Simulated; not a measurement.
# AuSn, PBE: a self-consistent calculation at fixed positions

Program: an electronic-structure code (development build), plane waves with its own PAW datasets. The cell is a known structure type with other elements put in, at an estimated volume. It was generated, and needn't be a real material.

## Input

Lengths are in Å, energies in eV and positions fractional. Keys for the starting density, mixing and convergence are left out.

```yaml
crystal:
  lattice:
    - [3.510092, 0.0, 0.0]
    - [0.0, 3.510092, 0.0]
    - [0.0, 0.0, 3.510092]
  atoms:
    - { symbol: Au, position: [0.0, 0.0, 0.0] }
    - { symbol: Sn, position: [0.5, 0.5, 0.5] }
kpoints:
  mp_grid: { grid: [5, 5, 5], shift: [0.5, 0.5, 0.5] }
magnetization:
  spin_polarized: false
scf:
  occupations: { method: fermi_dirac }
  lower_state_search: "off"
hamiltonian:
  pseudopotentials: { kind: paw }
  xc: pbe
basis:
  ecutwfc: 420
```

## Result

- Free energy: -19173.6463 eV per cell, -9586.8232 eV per atom (its zero depends on the PAW datasets)
- Energy extrapolated to zero smearing: -19173.6289 eV per cell
- Valence electrons: 33
- k-points at the start of the run: 10
- Spin: not polarised

Electrons near each atom are the smooth valence density's integral over a sphere (radii in Å: Au 1.40, Sn 1.40). The spheres may overlap, only waves up to 11 Å⁻¹ are summed, and the values aren't ionic charges.

| Atom | Electrons |
|---|---|
| Au 1 | 17.80 |
| Sn 2 | 12.14 |

Long-wave Fourier components of the smooth valence density, as its integral over the cell times exp(-iG·r), in electrons:

| h k l | d, Å | Re | Im |
|---|---|---|---|
| 0 0 1 | 3.510 | 4.07 | 0.00 |
| 0 1 0 | 3.510 | 4.07 | 0.00 |
| 1 0 0 | 3.510 | 4.07 | 0.00 |
| 0 1 1 | 2.482 | 16.4 | 0.00 |
| 0 1 -1 | 2.482 | 16.4 | 0.00 |
| 1 0 1 | 2.482 | 16.4 | 0.00 |
| 1 0 -1 | 2.482 | 16.4 | 0.00 |
| 1 1 0 | 2.482 | 16.4 | 0.00 |
| 1 -1 0 | 2.482 | 16.4 | 0.00 |
| 1 1 1 | 2.027 | 1.84 | 0.00 |
| 1 1 -1 | 2.027 | 1.84 | 0.00 |
| 1 -1 1 | 2.027 | 1.84 | 0.00 |
| 1 -1 -1 | 2.027 | 1.84 | 0.00 |
| 0 0 2 | 1.755 | 9.83 | 0.00 |

This state isn't known to be the ground state.
